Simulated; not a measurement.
# Al3Lu2Si2, r2SCAN: a self-consistent calculation at fixed positions

Program: an electronic-structure code (development build), plane waves with its own PAW datasets. The cell is a known structure type with other elements put in, then strained and with its atoms displaced. It was generated, and needn't be a real material.

## Input

Lengths are in Å, energies in eV and positions fractional. Keys for the starting density, mixing and convergence are left out.

```yaml
crystal:
  lattice:
    - [-0.061528, 3.810529, -0.087225]
    - [5.090926, -1.982379, 0.155228]
    - [1.054917, 0.121971, -6.554282]
  atoms:
    - { symbol: Al, position: [0.02913, 0.001656, 0.036493] }
    - { symbol: Lu, position: [0.576626, 0.216135, 0.695976] }
    - { symbol: Lu, position: [0.357589, 0.738056, 0.308571] }
    - { symbol: Al, position: [0.290422, 0.606015, 0.846748] }
    - { symbol: Al, position: [0.701629, 0.374572, 0.113784] }
    - { symbol: Si, position: [0.117556, 0.194078, 0.328257] }
    - { symbol: Si, position: [0.897845, 0.767766, 0.651148] }
kpoints:
  mp_grid: { grid: [5, 4, 3], shift: [0.0, 0.5, 0.0] }
magnetization:
  spin_polarized: false
scf:
  occupations: { method: fermi_dirac }
  lower_state_search: "off"
hamiltonian:
  pseudopotentials: { kind: paw }
  xc: r2scan
basis:
  ecutwfc: 500
```

## Result

- Free energy: -32389.0811 eV per cell, -4627.0116 eV per atom (its zero depends on the PAW datasets)
- Energy extrapolated to zero smearing: -32389.0552 eV per cell
- Valence electrons: 67
- k-points at the start of the run: 30
- Spin: not polarised

Electrons near each atom are the smooth valence density's integral over a sphere (radii in Å: Al 1.40, Lu 1.40, Si 1.40). The spheres may overlap, only waves up to 11 Å⁻¹ are summed, and the values aren't ionic charges.

| Atom | Electrons |
|---|---|
| Al 1 | 2.32 |
| Lu 2 | 22.99 |
| Lu 3 | 23.01 |
| Al 4 | 2.33 |
| Al 5 | 2.32 |
| Si 6 | 3.63 |
| Si 7 | 3.55 |

Long-wave Fourier components of the smooth valence density, as its integral over the cell times exp(-iG·r), in electrons:

| h k l | d, Å | Re | Im |
|---|---|---|---|
| 0 0 1 | 6.571 | -14.0 | -0.11 |
| 0 1 0 | 5.011 | 3.19 | 0.39 |
| 0 1 1 | 4.280 | 31.4 | 3.18 |
| 0 1 -1 | 3.743 | -32.9 | -5.46 |
| 1 -1 0 | 3.604 | -23.2 | -2.27 |
| 1 0 0 | 3.515 | -25.4 | -6.27 |
| 0 0 2 | 3.286 | -28.3 | 0.24 |
| 1 0 1 | 3.220 | -12.8 | -2.47 |
| 1 -1 -1 | 3.171 | -17.0 | -0.67 |
| 1 -1 1 | 3.148 | 32.1 | 1.16 |
| 1 0 -1 | 2.991 | 28.8 | 6.58 |
| 0 1 2 | 2.940 | -22.1 | -2.74 |
| 0 1 -2 | 2.588 | 17.5 | 3.26 |
| 1 -2 0 | 2.559 | 20.8 | -1.56 |

This state isn't known to be the ground state.
